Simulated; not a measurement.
# Lu3Au3Mg3, a composed functional: a self-consistent calculation at fixed positions

Program: an electronic-structure code (development build), plane waves with its own PAW datasets. The cell is a known structure type with other elements put in, then strained and with its atoms displaced. It was generated, and needn't be a real material.

## Input

Lengths are in Å, energies in eV and positions fractional. Keys for the starting density, mixing and convergence are left out.

```yaml
crystal:
  lattice:
    - [3.732715, 6.373903, -0.029589]
    - [-4.044304, 6.553799, -0.139422]
    - [0.058741, -0.052187, 4.130975]
  atoms:
    - { symbol: Lu, position: [0.586148, 0.417468, 0.509816] }
    - { symbol: Lu, position: [0.414513, 0.020039, 0.564691] }
    - { symbol: Lu, position: [0.024137, 0.600055, 0.472535] }
    - { symbol: Au, position: [0.004663, 0.021373, 0.481534] }
    - { symbol: Mg, position: [0.236353, 0.774119, 0.972714] }
    - { symbol: Mg, position: [0.751821, 0.053001, 0.986048] }
    - { symbol: Mg, position: [0.010071, 0.232941, 0.980216] }
    - { symbol: Au, position: [0.337522, 0.323642, 0.152667] }
    - { symbol: Au, position: [0.646868, 0.680892, 0.008205] }
kpoints:
  mp_grid: { grid: [3, 3, 4], shift: [0.5, 0.5, 0.0] }
magnetization:
  spin_polarized: false
scf:
  occupations: { method: fermi_dirac }
  lower_state_search: "off"
hamiltonian:
  pseudopotentials: { kind: paw }
  xc: { exchange: slater, correlation: pbe }
basis:
  ecutwfc: 420
```

## Result

- Free energy: -87218.4584 eV per cell, -9690.9398 eV per atom (its zero depends on the PAW datasets)
- Energy extrapolated to zero smearing: -87218.3604 eV per cell
- Valence electrons: 162
- k-points at the start of the run: 19
- Spin: not polarised

Electrons near each atom are the smooth valence density's integral over a sphere (radii in Å: Lu 1.40, Au 1.40, Mg 1.40). The spheres may overlap, only waves up to 11 Å⁻¹ are summed, and the values aren't ionic charges.

| Atom | Electrons |
|---|---|
| Lu 1 | 22.81 |
| Lu 2 | 22.78 |
| Lu 3 | 22.78 |
| Au 4 | 17.96 |
| Mg 5 | 9.03 |
| Mg 6 | 9.08 |
| Mg 7 | 9.10 |
| Au 8 | 17.99 |
| Au 9 | 17.78 |

Long-wave Fourier components of the smooth valence density, as its integral over the cell times exp(-iG·r), in electrons:

| h k l | d, Å | Re | Im |
|---|---|---|---|
| 0 1 0 | 6.798 | -2.49 | -5.91 |
| 1 0 0 | 6.524 | -8.72 | -5.34 |
| 1 1 0 | 6.457 | -1.88 | 1.87 |
| 0 0 1 | 4.129 | -25.5 | -5.64 |
| 1 -1 0 | 3.884 | 9.94 | -21.2 |
| 1 2 0 | 3.842 | 7.69 | -24.7 |
| 2 1 0 | 3.693 | 17.0 | 27.8 |
| 0 1 -1 | 3.588 | 7.18 | -8.47 |
| 1 1 -1 | 3.518 | -16.7 | -12.5 |
| 1 0 1 | 3.506 | -9.68 | 1.23 |
| 0 1 1 | 3.472 | -4.82 | 18.3 |
| 1 0 -1 | 3.472 | 1.13 | 10.9 |
| 1 1 1 | 3.440 | 11.3 | -6.83 |
| 0 2 0 | 3.399 | 20.4 | -13.2 |

This state isn't known to be the ground state.
